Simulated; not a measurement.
# Sb2Na6, PBE with spin-orbit coupling: a self-consistent calculation at fixed positions

Program: an electronic-structure code (development build), plane waves with its own PAW datasets. The cell is strained, with displaced atoms. It was generated, and needn't be a real material.

## Input

Lengths are in Å, energies in eV and positions fractional. Keys for the starting density, mixing and convergence are left out.

```yaml
crystal:
  lattice:
    - [5.489476, -0.005342, -0.001497]
    - [-2.749364, 4.755417, 0.010844]
    - [-0.002655, 0.020671, 9.737433]
  atoms:
    - { symbol: Sb, position: [0.330397, 0.684006, 0.254105] }
    - { symbol: Sb, position: [0.700516, 0.396692, 0.75572] }
    - { symbol: Na, position: [0.010868, 0.989406, 0.223819] }
    - { symbol: Na, position: [0.017452, 0.004781, 0.761515] }
    - { symbol: Na, position: [0.328472, 0.664005, 0.567138] }
    - { symbol: Na, position: [0.68921, 0.424586, 0.11113] }
    - { symbol: Na, position: [0.355644, 0.742016, 0.941393] }
    - { symbol: Na, position: [0.633352, 0.239614, 0.418139] }
kpoints:
  mp_grid: { grid: [4, 4, 2], shift: [0.0, 0.5, 0.0] }
magnetization:
  noncollinear: true
  spin_orbit: true
scf:
  occupations: { method: fermi_dirac }
hamiltonian:
  pseudopotentials: { kind: paw_fr }
  xc: pbe
basis:
  ecutwfc: 420
```

## Result

- Free energy: -21895.4697 eV per cell, -2736.9337 eV per atom (its zero depends on the PAW datasets)
- Energy extrapolated to zero smearing: -21895.4663 eV per cell
- Valence electrons: 84
- k-points at the start of the run: 16
- Spin: spinor wavefunctions, with every site's spin moment under 0.01 μB

Electrons near each atom are the smooth valence density's integral over a sphere (radii in Å: Sb 1.40, Na 1.40). The spheres may overlap, only waves up to 11 Å⁻¹ are summed, and the values aren't ionic charges.

| Atom | Electrons |
|---|---|
| Sb 1 | 13.15 |
| Sb 2 | 13.07 |
| Na 3 | 8.27 |
| Na 4 | 8.28 |
| Na 5 | 8.22 |
| Na 6 | 8.24 |
| Na 7 | 8.22 |
| Na 8 | 8.23 |

Long-wave Fourier components of the smooth valence density, as its integral over the cell times exp(-iG·r), in electrons:

| h k l | d, Å | Re | Im |
|---|---|---|---|
| 0 0 1 | 9.737 | 1.46 | -2.99 |
| 0 0 2 | 4.869 | -23.2 | -1.45 |
| 1 -1 0 | 4.758 | -12.6 | -4.18 |
| 0 1 0 | 4.753 | -9.83 | 7.16 |
| 1 0 0 | 4.750 | -10.6 | -0.43 |
| 1 -1 -1 | 4.279 | -3.43 | -6.79 |
| 0 1 1 | 4.278 | 6.10 | 2.45 |
| 1 0 1 | 4.272 | -5.63 | 4.74 |
| 1 -1 1 | 4.270 | 12.5 | -0.76 |
| 1 0 -1 | 4.266 | 11.4 | -1.76 |
| 0 1 -1 | 4.264 | -7.69 | 6.57 |
| 0 1 2 | 3.408 | -2.54 | 8.64 |
| 1 -1 -2 | 3.407 | -11.8 | 13.5 |
| 1 0 2 | 3.403 | -13.2 | -7.40 |

This state isn't known to be the ground state.
